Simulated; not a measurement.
# CrSr2O3, HSE06: a self-consistent calculation at fixed positions

Program: an electronic-structure code (development build), plane waves with its own PAW datasets. The cell is a known structure type with other elements put in, at an estimated volume. It was generated, and needn't be a real material.

## Input

Lengths are in Å, energies in eV and positions fractional. Keys for the starting density, mixing and convergence are left out.

```yaml
crystal:
  lattice:
    - [0.0, 3.97917081, 0.0]
    - [3.53151241, 0.0, 0.0]
    - [1.7657562, 1.98958541, -6.41581688]
  atoms:
    - { symbol: Cr, position: [0.5, 0.0, 0.0], spin: 3.0 }
    - { symbol: Sr, position: [0.14752, 0.64752, 0.70496] }
    - { symbol: Sr, position: [0.85248, 0.35248, 0.29504] }
    - { symbol: O, position: [0.34021, 0.84021, 0.31958] }
    - { symbol: O, position: [0.65979, 0.15979, 0.68042] }
    - { symbol: O, position: [0.0, 0.0, 0.0] }
kpoints:
  mp_grid: { grid: [5, 5, 3], shift: [0, 0, 0] }
magnetization:
  spin_polarized: true
scf:
  occupations: { method: fermi_dirac, width: 0.0778 }
hamiltonian:
  pseudopotentials: { kind: paw }
  xc: hse06
basis:
  ecutwfc: 420
```

## Result

- Free energy: -12179.3338 eV per cell, -2029.8890 eV per atom (its zero depends on the PAW datasets)
- Energy extrapolated to zero smearing: -12179.3338 eV per cell
- Valence electrons: 52
- k-points at the start of the run: 38
- Spin: collinear
- Total spin moment of the cell: about 4.0 μB

Electrons near each atom are the smooth valence density's integral over a sphere (radii in Å: Cr 1.40, Sr 1.40, O 0.95). The spheres may overlap, only waves up to 11 Å⁻¹ are summed, and the values aren't ionic charges. The spin moments are the program's own, from other spheres that don't overlap.

| Atom | Electrons | Spin moment, μB |
|---|---|---|
| Cr 1 | 13.61 | 2.90 |
| Sr 2 | 8.12 | 0.01 |
| Sr 3 | 8.12 | 0.01 |
| O 4 | 5.68 | 0.01 |
| O 5 | 5.68 | 0.01 |
| O 6 | 5.77 | 0.03 |

Long-wave Fourier components of the smooth valence density, as its integral over the cell times exp(-iG·r), in electrons:

| h k l | d, Å | Re | Im |
|---|---|---|---|
| 0 0 1 | 6.416 | 8.83 | 0.00 |
| 1 0 0 | 3.801 | -3.87 | 0.00 |
| 1 0 1 | 3.801 | -3.87 | 0.00 |
| 0 1 1 | 3.405 | 13.9 | 0.00 |
| 0 1 0 | 3.405 | 13.9 | 0.00 |
| 0 0 2 | 3.208 | -0.27 | 0.00 |
| 1 0 2 | 2.913 | -4.11 | 0.00 |
| 1 0 -1 | 2.913 | -4.11 | 0.00 |
| 0 1 2 | 2.723 | 12.3 | 0.00 |
| 0 1 -1 | 2.723 | 12.3 | 0.00 |
| 1 1 1 | 2.641 | -20.7 | 0.00 |
| 1 -1 0 | 2.641 | -20.7 | 0.00 |
| 1 1 0 | 2.442 | 1.05 | 0.00 |
| 1 1 2 | 2.442 | 1.05 | 0.00 |

This state isn't known to be the ground state. A hybrid can settle in a wrong state on a partly filled d or f shell, so these values are doubtful.
